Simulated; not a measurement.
# TbB6, r2SCAN: a self-consistent calculation at fixed positions

Program: an electronic-structure code (development build), plane waves with its own PAW datasets. The cell is a known structure type with other elements put in, at an estimated volume. It was generated, and needn't be a real material.

## Input

Lengths are in Å, energies in eV and positions fractional. Keys for the starting density, mixing and convergence are left out.

```yaml
crystal:
  lattice:
    - [4.10294466, 0.0, 0.0]
    - [0.0, 4.10294466, 0.0]
    - [0.0, 0.0, 4.10294466]
  atoms:
    - { symbol: Tb, position: [0.5, 0.5, 0.5] }
    - { symbol: B, position: [0.0, 0.0, 0.2992] }
    - { symbol: B, position: [0.0, 0.0, 0.7008] }
    - { symbol: B, position: [0.2992, 0.0, 0.0] }
    - { symbol: B, position: [0.7008, 0.0, 0.0] }
    - { symbol: B, position: [0.0, 0.2992, 0.0] }
    - { symbol: B, position: [0.0, 0.7008, 0.0] }
kpoints:
  mp_grid: { grid: [5, 5, 5], shift: [0.5, 0.5, 0.5] }
magnetization:
  spin_polarized: true
scf:
  occupations: { method: methfessel_paxton, width: 0.0256 }
hamiltonian:
  pseudopotentials: { kind: paw }
  xc: r2scan
basis:
  ecutwfc: 500
```

## Result

- Free energy: -10899.7911 eV per cell, -1557.1130 eV per atom (its zero depends on the PAW datasets)
- Energy extrapolated to zero smearing: -10899.7911 eV per cell
- Valence electrons: 37
- k-points at the start of the run: 63 (the crystal's symmetry wasn't imposed)
- Spin: collinear
- Total spin moment of the cell: about 5.6 μB

Electrons near each atom are the smooth valence density's integral over a sphere (radii in Å: Tb 1.40, B 1.15). The spheres may overlap, only waves up to 11 Å⁻¹ are summed, and the values aren't ionic charges. The spin moments are the program's own, from other spheres that don't overlap.

| Atom | Electrons | Spin moment, μB |
|---|---|---|
| Tb 1 | 16.66 | 5.65 |
| B 2 | 3.68 | 0.00 |
| B 3 | 3.68 | 0.00 |
| B 4 | 3.68 | 0.00 |
| B 5 | 3.68 | 0.00 |
| B 6 | 3.68 | 0.00 |
| B 7 | 3.68 | 0.00 |

Long-wave Fourier components of the smooth valence density, as its integral over the cell times exp(-iG·r), in electrons:

| h k l | d, Å | Re | Im |
|---|---|---|---|
| 0 0 1 | 4.103 | -7.13 | 0.00 |
| 0 1 0 | 4.103 | -7.13 | 0.00 |
| 1 0 0 | 4.103 | -7.13 | 0.00 |
| 0 1 1 | 2.901 | 12.3 | 0.00 |
| 0 1 -1 | 2.901 | 12.3 | 0.00 |
| 1 0 1 | 2.901 | 12.3 | 0.00 |
| 1 0 -1 | 2.901 | 12.3 | 0.00 |
| 1 1 0 | 2.901 | 12.3 | 0.00 |
| 1 -1 0 | 2.901 | 12.3 | 0.00 |
| 1 1 1 | 2.369 | -11.1 | 0.00 |
| 1 1 -1 | 2.369 | -11.1 | 0.00 |
| 1 -1 1 | 2.369 | -11.2 | 0.00 |
| 1 -1 -1 | 2.369 | -11.1 | 0.00 |
| 0 0 2 | 2.051 | 9.39 | 0.00 |

This state isn't known to be the ground state. An open f shell has many self-consistent states, and a run often ends in a higher one.
